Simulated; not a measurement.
# Ho3ZnN, PBE: a self-consistent calculation at fixed positions

Program: an electronic-structure code (development build), plane waves with its own PAW datasets. The cell is a known structure type with other elements put in, at an estimated volume. It was generated, and needn't be a real material.

## Input

Lengths are in Å, energies in eV and positions fractional. Keys for the starting density, mixing and convergence are left out.

```yaml
crystal:
  lattice:
    - [4.623568, 0.0, 0.0]
    - [0.0, 4.623568, 0.0]
    - [0.0, 0.0, 4.623568]
  atoms:
    - { symbol: Ho, position: [0.5, 0.5, 0.0] }
    - { symbol: Ho, position: [0.0, 0.5, 0.5] }
    - { symbol: Ho, position: [0.5, 0.0, 0.5] }
    - { symbol: Zn, position: [0.0, 0.0, 0.0] }
    - { symbol: "N", position: [0.5, 0.5, 0.5] }
kpoints:
  mp_grid: { grid: [4, 4, 4], shift: [0.0, 0.0, 0.0] }
magnetization:
  spin_polarized: false
scf:
  occupations: { method: fermi_dirac, width: 0.0179 }
  lower_state_search: "off"
hamiltonian:
  pseudopotentials: { kind: paw }
  xc: pbe
basis:
  ecutwfc: 420
```

## Result

- Free energy: -37656.2291 eV per cell, -7531.2458 eV per atom (its zero depends on the PAW datasets)
- Energy extrapolated to zero smearing: -37656.1794 eV per cell
- Valence electrons: 80
- k-points at the start of the run: 10
- Spin: not polarised

Electrons near each atom are the smooth valence density's integral over a sphere (radii in Å: Ho 1.40, Zn 1.40, N 1.02). The spheres may overlap, only waves up to 11 Å⁻¹ are summed, and the values aren't ionic charges.

| Atom | Electrons |
|---|---|
| Ho 1 | 19.13 |
| Ho 2 | 19.13 |
| Ho 3 | 19.13 |
| Zn 4 | 11.18 |
| N 5 | 4.98 |

Long-wave Fourier components of the smooth valence density, as its integral over the cell times exp(-iG·r), in electrons:

| h k l | d, Å | Re | Im |
|---|---|---|---|
| 0 0 1 | 4.624 | -11.2 | 0.00 |
| 0 1 0 | 4.624 | -11.2 | 0.00 |
| 1 0 0 | 4.624 | -11.2 | 0.00 |
| 0 1 1 | 3.269 | -1.77 | 0.00 |
| 0 1 -1 | 3.269 | -1.77 | 0.00 |
| 1 0 1 | 3.269 | -1.77 | 0.00 |
| 1 0 -1 | 3.269 | -1.77 | 0.00 |
| 1 1 0 | 3.269 | -1.77 | 0.00 |
| 1 -1 0 | 3.269 | -1.77 | 0.00 |
| 1 1 1 | 2.669 | 42.1 | 0.00 |
| 1 1 -1 | 2.669 | 42.1 | 0.00 |
| 1 -1 1 | 2.669 | 42.1 | 0.00 |
| 1 -1 -1 | 2.669 | 42.1 | 0.00 |
| 0 0 2 | 2.312 | 42.8 | 0.00 |

This state isn't known to be the ground state.
